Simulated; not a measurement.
# K4Ag2S8Nb2, r2SCAN: a self-consistent calculation at fixed positions

Program: an electronic-structure code (development build), plane waves with its own PAW datasets. The cell is a slab in vacuum. It was generated, and needn't be a real material.

## Input

Lengths are in Å, energies in eV and positions fractional. Keys for the starting density, mixing and convergence are left out.

```yaml
crystal:
  lattice:
    - [6.060599, 0.0, 0.0]
    - [0.175717, -13.242128, 0.0]
    - [0.0, 0.0, 16.419359]
  atoms:
    - { symbol: K, position: [0.148629, 0.119872, 0.315589] }
    - { symbol: K, position: [0.130186, 0.647787, 0.04874] }
    - { symbol: K, position: [0.382655, 0.142586, 0.044183] }
    - { symbol: K, position: [0.397189, 0.603838, 0.304296] }
    - { symbol: Ag, position: [0.628072, 0.370997, 0.184867] }
    - { symbol: Ag, position: [0.88718, 0.872763, 0.178104] }
    - { symbol: S, position: [0.141906, 0.911752, 0.062218] }
    - { symbol: S, position: [0.6254, 0.010796, 0.209422] }
    - { symbol: S, position: [0.200464, 0.837347, 0.293437] }
    - { symbol: S, position: [0.578122, 0.733888, 0.143464] }
    - { symbol: S, position: [0.357537, 0.342396, 0.285098] }
    - { symbol: S, position: [0.933176, 0.239608, 0.153535] }
    - { symbol: S, position: [0.357438, 0.406935, 0.057535] }
    - { symbol: S, position: [0.929856, 0.522163, 0.207857] }
    - { symbol: Nb, position: [0.141097, 0.379741, 0.179234] }
    - { symbol: Nb, position: [0.382427, 0.873398, 0.173299] }
kpoints:
  mp_grid: { grid: [3, 2, 1], shift: [0.0, 0.0, 0.0] }
magnetization:
  spin_polarized: false
scf:
  occupations: { method: cold, width: 0.053 }
  lower_state_search: "off"
hamiltonian:
  pseudopotentials: { kind: paw }
  xc: r2scan
basis:
  ecutwfc: 500
```

## Result

- Free energy: -37768.0352 eV per cell, -2360.5022 eV per atom (its zero depends on the PAW datasets)
- Energy extrapolated to zero smearing: -37768.0352 eV per cell
- Valence electrons: 148
- k-points at the start of the run: 4
- Spin: not polarised

Electrons near each atom are the smooth valence density's integral over a sphere (radii in Å: K 1.40, Ag 1.40, S 1.32, Nb 1.40). The spheres may overlap, only waves up to 11 Å⁻¹ are summed, and the values aren't ionic charges.

| Atom | Electrons |
|---|---|
| K 1 | 7.78 |
| K 2 | 7.79 |
| K 3 | 7.78 |
| K 4 | 7.79 |
| Ag 5 | 18.10 |
| Ag 6 | 18.08 |
| S 7 | 5.34 |
| S 8 | 5.32 |
| S 9 | 5.34 |
| S 10 | 5.41 |
| S 11 | 5.52 |
| S 12 | 5.38 |
| S 13 | 5.27 |
| S 14 | 5.35 |
| Nb 15 | 11.55 |
| Nb 16 | 11.46 |

Long-wave Fourier components of the smooth valence density, as its integral over the cell times exp(-iG·r), in electrons:

| h k l | d, Å | Re | Im |
|---|---|---|---|
| 0 0 1 | 16.419 | 55.4 | -115 |
| 0 1 0 | 13.242 | -0.77 | 0.13 |
| 0 1 1 | 10.308 | 0.25 | 2.84 |
| 0 1 -1 | 10.308 | 0.57 | 0.11 |
| 0 0 2 | 8.210 | -50.1 | -62.1 |
| 0 1 2 | 6.978 | 5.00 | 1.02 |
| 0 1 -2 | 6.978 | 0.24 | 1.60 |
| 0 2 0 | 6.621 | -2.36 | 42.5 |
| 0 2 1 | 6.141 | 38.2 | 20.9 |
| 0 2 -1 | 6.141 | -44.4 | 19.5 |
| 1 0 0 | 6.060 | -2.38 | -19.4 |
| 1 0 1 | 5.685 | -6.89 | -2.38 |
| 1 0 -1 | 5.685 | 7.64 | -6.01 |
| 1 1 0 | 5.538 | 8.42 | 8.96 |

This state isn't known to be the ground state.
